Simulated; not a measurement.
# BrTl, a composed functional: a self-consistent calculation at fixed positions

Program: an electronic-structure code (development build), plane waves with its own PAW datasets. The cell is a known structure type with other elements put in, then strained and with its atoms displaced. It was generated, and needn't be a real material.

## Input

Lengths are in Å, energies in eV and positions fractional. Keys for the starting density, mixing and convergence are left out.

```yaml
crystal:
  lattice:
    - [3.777964, -0.000775, -0.006672]
    - [-0.000775, 3.785646, 7.0e-06]
    - [-0.006672, 7.0e-06, 3.786756]
  atoms:
    - { symbol: Br, position: [0.982267, 0.987842, 0.029738] }
    - { symbol: Tl, position: [0.516448, 0.536741, 0.582121] }
kpoints:
  mp_grid: { grid: [3, 3, 3], shift: [0, 0, 0] }
magnetization:
  spin_polarized: false
scf:
  occupations: { method: methfessel_paxton, width: 0.1 }
hamiltonian:
  pseudopotentials: { kind: paw }
  xc:
    exchange: pbe
    correlation: pbe
    exx: { coeff: 0.273, omega: 0.266 }
basis:
  ecutwfc: 420
```

## Result

The hybrid ran on the mesh above. Its free energy and density were then corrected to a 5×5×5 mesh, by adding the change that a PBE run showed between the two meshes.

- Free energy: -14234.6184 eV per cell, -7117.3092 eV per atom (its zero depends on the PAW datasets)
- Valence electrons: 20
- k-points at the start of the run: 14
- Spin: not polarised

Electrons near each atom are the smooth valence density's integral over a sphere (radii in Å: Br 1.40, Tl 1.40). The spheres may overlap, only waves up to 11 Å⁻¹ are summed, and the values aren't ionic charges.

| Atom | Electrons |
|---|---|
| Br 1 | 6.13 |
| Tl 2 | 11.19 |

Long-wave Fourier components of the smooth valence density, as its integral over the cell times exp(-iG·r), in electrons:

| h k l | d, Å | Re | Im |
|---|---|---|---|
| 0 0 1 | 3.787 | -3.39 | 3.42 |
| 0 1 0 | 3.786 | -4.21 | 2.24 |
| 1 0 0 | 3.778 | -4.40 | 1.32 |
| 1 0 -1 | 2.679 | 7.76 | 3.11 |
| 0 1 1 | 2.677 | 6.73 | -4.35 |
| 0 1 -1 | 2.677 | 8.03 | 2.30 |
| 1 -1 0 | 2.675 | 8.29 | 0.85 |
| 1 1 0 | 2.674 | 7.95 | -1.54 |
| 1 0 1 | 2.670 | 7.19 | -3.66 |
| 1 -1 -1 | 2.187 | -2.55 | -2.48 |
| 1 1 -1 | 2.187 | -3.43 | -0.41 |
| 1 -1 1 | 2.182 | -3.10 | 1.55 |
| 1 1 1 | 2.182 | -1.88 | 3.40 |
| 0 0 2 | 1.893 | 2.24 | -3.13 |

This state isn't known to be the ground state.
